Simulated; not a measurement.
# InSiTe3, PBE: a self-consistent calculation at fixed positions

Program: an electronic-structure code (development build), plane waves with its own PAW datasets. The cell matches entry 1540884 of the Crystallography Open Database, at 1.001 times its volume per atom.

## Input

Lengths are in Å, energies in eV and positions fractional. Keys for the starting density, mixing and convergence are left out.

```yaml
crystal:
  lattice:
    - [3.52163, 6.099641, 0.0]
    - [-3.52163, 6.099641, 0.0]
    - [0.0, 0.0, 7.102279]
  atoms:
    - { symbol: In, position: [0.3333, 0.3334, 0.4999] }
    - { symbol: Si, position: [0.0, 0.0, 0.3382] }
    - { symbol: Te, position: [0.0, 0.6601, 0.23403] }
    - { symbol: Te, position: [0.3399, 0.0, 0.23403] }
    - { symbol: Te, position: [0.6601, 0.3399, 0.23403] }
kpoints:
  mp_grid: { grid: [3, 3, 3], shift: [0.0, 0.0, 0.5] }
magnetization:
  spin_polarized: false
scf:
  occupations: { method: methfessel_paxton, width: 0.0793 }
  lower_state_search: "off"
hamiltonian:
  pseudopotentials: { kind: paw }
  xc: pbe
basis:
  ecutwfc: 420
```

## Result

- Free energy: -27172.1045 eV per cell, -5434.4209 eV per atom (its zero depends on the PAW datasets)
- Energy extrapolated to zero smearing: -27172.1034 eV per cell
- Valence electrons: 65
- k-points at the start of the run: 14
- Spin: not polarised

Electrons near each atom are the smooth valence density's integral over a sphere (radii in Å: In 1.40, Si 1.40, Te 1.40). The spheres may overlap, only waves up to 11 Å⁻¹ are summed, and the values aren't ionic charges.

| Atom | Electrons |
|---|---|
| In 1 | 11.33 |
| Si 2 | 3.21 |
| Te 3 | 14.05 |
| Te 4 | 14.05 |
| Te 5 | 14.05 |

Long-wave Fourier components of the smooth valence density, as the integral over the cell of the density times exp(-iG·r), in electrons:

| h k l | d, Å | Re | Im |
|---|---|---|---|
| 0 0 1 | 7.102 | -8.83 | -45.4 |
| 0 1 0 | 6.100 | -3.69 | -9.56 |
| 1 0 0 | 6.100 | -3.68 | -9.56 |
| 1 1 0 | 6.100 | -3.68 | 9.56 |
| 0 1 1 | 4.627 | 3.83 | 7.55 |
| 0 1 -1 | 4.627 | 3.81 | 9.66 |
| 1 0 1 | 4.627 | 3.82 | 7.55 |
| 1 0 -1 | 4.627 | 3.80 | 9.66 |
| 1 1 1 | 4.627 | 3.80 | -9.66 |
| 1 1 -1 | 4.627 | 3.82 | -7.55 |
| 0 0 2 | 3.551 | -23.6 | -4.87 |
| 1 -1 0 | 3.522 | -5.86 | -27.6 |
| 1 2 0 | 3.522 | -5.86 | -27.6 |
| 2 1 0 | 3.522 | -5.86 | 27.6 |

This state isn't known to be the ground state.
